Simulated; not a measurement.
# Li6N2, PBE: a self-consistent calculation at fixed positions

Program: an electronic-structure code (development build), plane waves with its own PAW datasets. The cell is strained, with displaced atoms. It was generated, and needn't be a real material.

## Input

Lengths are in Å, energies in eV and positions fractional. Keys for the starting density, mixing and convergence are left out.

```yaml
crystal:
  lattice:
    - [1.83234, 3.169946, -3.931118]
    - [-1.872554, 3.180414, -0.010457]
    - [1.76671, 3.106566, 3.848018]
  atoms:
    - { symbol: Li, position: [0.24828, 0.014656, 0.756784] }
    - { symbol: Li, position: [0.748081, 0.009591, 0.205695] }
    - { symbol: Li, position: [0.171561, 0.358239, 0.163032] }
    - { symbol: Li, position: [0.653308, 0.310823, 0.646778] }
    - { symbol: Li, position: [0.335967, 0.66137, 0.352514] }
    - { symbol: Li, position: [0.828184, 0.701581, 0.818701] }
    - { symbol: "N", position: [0.998009, 0.977495, 0.997934] }
    - { symbol: "N", position: [0.497949, 0.99105, 0.533722] }
kpoints:
  mp_grid: { grid: [4, 6, 4], shift: [0.0, 0.5, 0.5] }
magnetization:
  spin_polarized: false
scf:
  occupations: { method: gaussian, width: 0.0603 }
  lower_state_search: "off"
hamiltonian:
  pseudopotentials: { kind: paw }
  xc: pbe
basis:
  ecutwfc: 420
```

## Result

- Free energy: -1998.6185 eV per cell, -249.8273 eV per atom (its zero depends on the PAW datasets)
- Energy extrapolated to zero smearing: -1998.6185 eV per cell
- Valence electrons: 28
- k-points at the start of the run: 48
- Spin: not polarised

Electrons near each atom are the smooth valence density's integral over a sphere (radii in Å: Li 1.40, N 1.02). The spheres may overlap, only waves up to 11 Å⁻¹ are summed, and the values aren't ionic charges.

| Atom | Electrons |
|---|---|
| Li 1 | 3.53 |
| Li 2 | 3.32 |
| Li 3 | 3.24 |
| Li 4 | 3.52 |
| Li 5 | 3.21 |
| Li 6 | 3.51 |
| N 7 | 4.77 |
| N 8 | 4.77 |

Long-wave Fourier components of the smooth valence density, as the integral over the cell of the density times exp(-iG·r), in electrons:

| h k l | d, Å | Re | Im |
|---|---|---|---|
| 1 0 0 | 4.944 | -0.31 | -0.09 |
| 0 0 1 | 4.834 | 0.22 | 1.27 |
| 1 0 -1 | 3.889 | 13.0 | 1.33 |
| 1 1 0 | 3.342 | -0.07 | 1.56 |
| 0 1 1 | 3.326 | 0.63 | 2.14 |
| 0 1 0 | 3.206 | 7.92 | 0.67 |
| 1 1 1 | 3.158 | 6.83 | 0.20 |
| 1 0 1 | 3.142 | 7.73 | -0.35 |
| 1 -1 -1 | 2.482 | -0.62 | 0.05 |
| 2 0 0 | 2.472 | -0.98 | -0.02 |
| 2 1 0 | 2.472 | -1.45 | 0.85 |
| 1 1 -1 | 2.466 | -1.04 | 1.97 |
| 0 1 2 | 2.432 | -1.84 | -1.15 |
| 0 0 2 | 2.417 | -0.62 | -2.02 |

This state isn't known to be the ground state.
